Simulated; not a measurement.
# Ag2Mg2As2, r2SCAN: a self-consistent calculation at fixed positions

Program: an electronic-structure code (development build), plane waves with its own PAW datasets. The cell is strained, with displaced atoms. It was generated, and needn't be a real material.

## Input

Lengths are in Å, energies in eV and positions fractional. Keys for the starting density, mixing and convergence are left out.

```yaml
crystal:
  lattice:
    - [-3.13043, -0.017418, 3.130448]
    - [3.02892, -0.003801, 3.028937]
    - [0.013616, 6.350571, -0.021219]
  atoms:
    - { symbol: Ag, position: [0.935475, 0.47374, 0.211126] }
    - { symbol: Ag, position: [0.534446, 0.057341, 0.733125] }
    - { symbol: Mg, position: [0.012937, 0.029562, 0.003616] }
    - { symbol: Mg, position: [0.509006, 0.565706, 0.528482] }
    - { symbol: As, position: [0.031375, 0.015843, 0.478703] }
    - { symbol: As, position: [0.498413, 0.545119, 0.014195] }
kpoints:
  mp_grid: { grid: [4, 4, 3], shift: [0.5, 0.0, 0.5] }
magnetization:
  spin_polarized: false
scf:
  occupations: { method: fermi_dirac }
  lower_state_search: "off"
hamiltonian:
  pseudopotentials: { kind: paw }
  xc: r2scan
basis:
  ecutwfc: 500
```

## Result

- Free energy: -28790.4757 eV per cell, -4798.4126 eV per atom (its zero depends on the PAW datasets)
- Energy extrapolated to zero smearing: -28790.4706 eV per cell
- Valence electrons: 88
- k-points at the start of the run: 24
- Spin: not polarised

Electrons near each atom are the smooth valence density's integral over a sphere (radii in Å: Ag 1.40, Mg 1.40, As 1.40). The spheres may overlap, only waves up to 11 Å⁻¹ are summed, and the values aren't ionic charges.

| Atom | Electrons |
|---|---|
| Ag 1 | 18.41 |
| Ag 2 | 18.26 |
| Mg 3 | 9.00 |
| Mg 4 | 8.93 |
| As 5 | 14.07 |
| As 6 | 14.21 |

Long-wave Fourier components of the smooth valence density, as the integral over the cell of the density times exp(-iG·r), in electrons:

| h k l | d, Å | Re | Im |
|---|---|---|---|
| 0 0 1 | 6.350 | 2.54 | -1.20 |
| 1 0 0 | 4.427 | -1.16 | 6.76 |
| 0 1 0 | 4.284 | 0.23 | -4.02 |
| 1 0 -1 | 3.645 | -4.55 | 30.7 |
| 1 0 1 | 3.618 | -0.51 | -26.4 |
| 0 1 -1 | 3.554 | -14.5 | -24.8 |
| 0 1 1 | 3.548 | -10.0 | 24.3 |
| 0 0 2 | 3.175 | 9.91 | -11.0 |
| 1 -1 0 | 3.078 | 8.49 | 0.32 |
| 1 1 0 | 3.078 | 11.3 | -10.8 |
| 1 1 -1 | 2.777 | 12.1 | 0.51 |
| 1 -1 -1 | 2.775 | -0.02 | 3.18 |
| 1 -1 1 | 2.765 | -2.72 | 0.00 |
| 1 1 1 | 2.763 | -13.4 | -2.15 |

This state isn't known to be the ground state.
